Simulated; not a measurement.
# TeNi2, PBE: a self-consistent calculation at fixed positions

Program: an electronic-structure code (development build), plane waves with its own PAW datasets. The cell is a known structure type with other elements put in, at an estimated volume. It was generated, and needn't be a real material.

## Input

Lengths are in Å, energies in eV and positions fractional. Keys for the starting density, mixing and convergence are left out.

```yaml
crystal:
  lattice:
    - [3.503257, 0.0, 0.0]
    - [-1.751628, 3.03391, 0.0]
    - [0.0, 0.0, 4.834852]
  atoms:
    - { symbol: Te, position: [0.0, 0.0, 0.0] }
    - { symbol: Ni, position: [0.33333, 0.66667, 0.25] }
    - { symbol: Ni, position: [0.66667, 0.33333, 0.75] }
kpoints:
  mp_grid: { grid: [6, 6, 4], shift: [0.0, 0.0, 0.0] }
magnetization:
  spin_polarized: false
scf:
  occupations: { method: fermi_dirac, width: 0.0206 }
  lower_state_search: "off"
hamiltonian:
  pseudopotentials: { kind: paw }
  xc: pbe
basis:
  ecutwfc: 420
```

## Result

- Free energy: -18657.3779 eV per cell, -6219.1260 eV per atom (its zero depends on the PAW datasets)
- Energy extrapolated to zero smearing: -18657.3768 eV per cell
- Valence electrons: 52
- k-points at the start of the run: 24
- Spin: not polarised

Electrons near each atom are the smooth valence density's integral over a sphere (radii in Å: Te 1.40, Ni 1.38). The spheres may overlap, only waves up to 11 Å⁻¹ are summed, and the values aren't ionic charges.

| Atom | Electrons |
|---|---|
| Te 1 | 14.70 |
| Ni 2 | 17.86 |
| Ni 3 | 17.86 |

Long-wave Fourier components of the smooth valence density, as its integral over the cell times exp(-iG·r), in electrons:

| h k l | d, Å | Re | Im |
|---|---|---|---|
| 0 0 1 | 4.835 | 12.7 | 0.00 |
| 1 0 0 | 3.034 | -4.23 | 0.00 |
| 0 1 0 | 3.034 | -4.23 | 0.00 |
| 1 -1 0 | 3.034 | -4.23 | 0.00 |
| 1 0 1 | 2.570 | -13.7 | 0.00 |
| 1 0 -1 | 2.570 | 29.7 | 0.00 |
| 0 1 1 | 2.570 | 29.7 | 0.00 |
| 0 1 -1 | 2.570 | -13.7 | 0.00 |
| 1 -1 1 | 2.570 | 29.7 | 0.00 |
| 1 -1 -1 | 2.570 | -13.7 | 0.00 |
| 0 0 2 | 2.417 | -16.6 | 0.00 |
| 0 1 2 | 1.891 | 15.7 | 0.00 |
| 0 1 -2 | 1.891 | 15.4 | 0.00 |
| 1 0 2 | 1.891 | 15.4 | 0.00 |

This state isn't known to be the ground state.
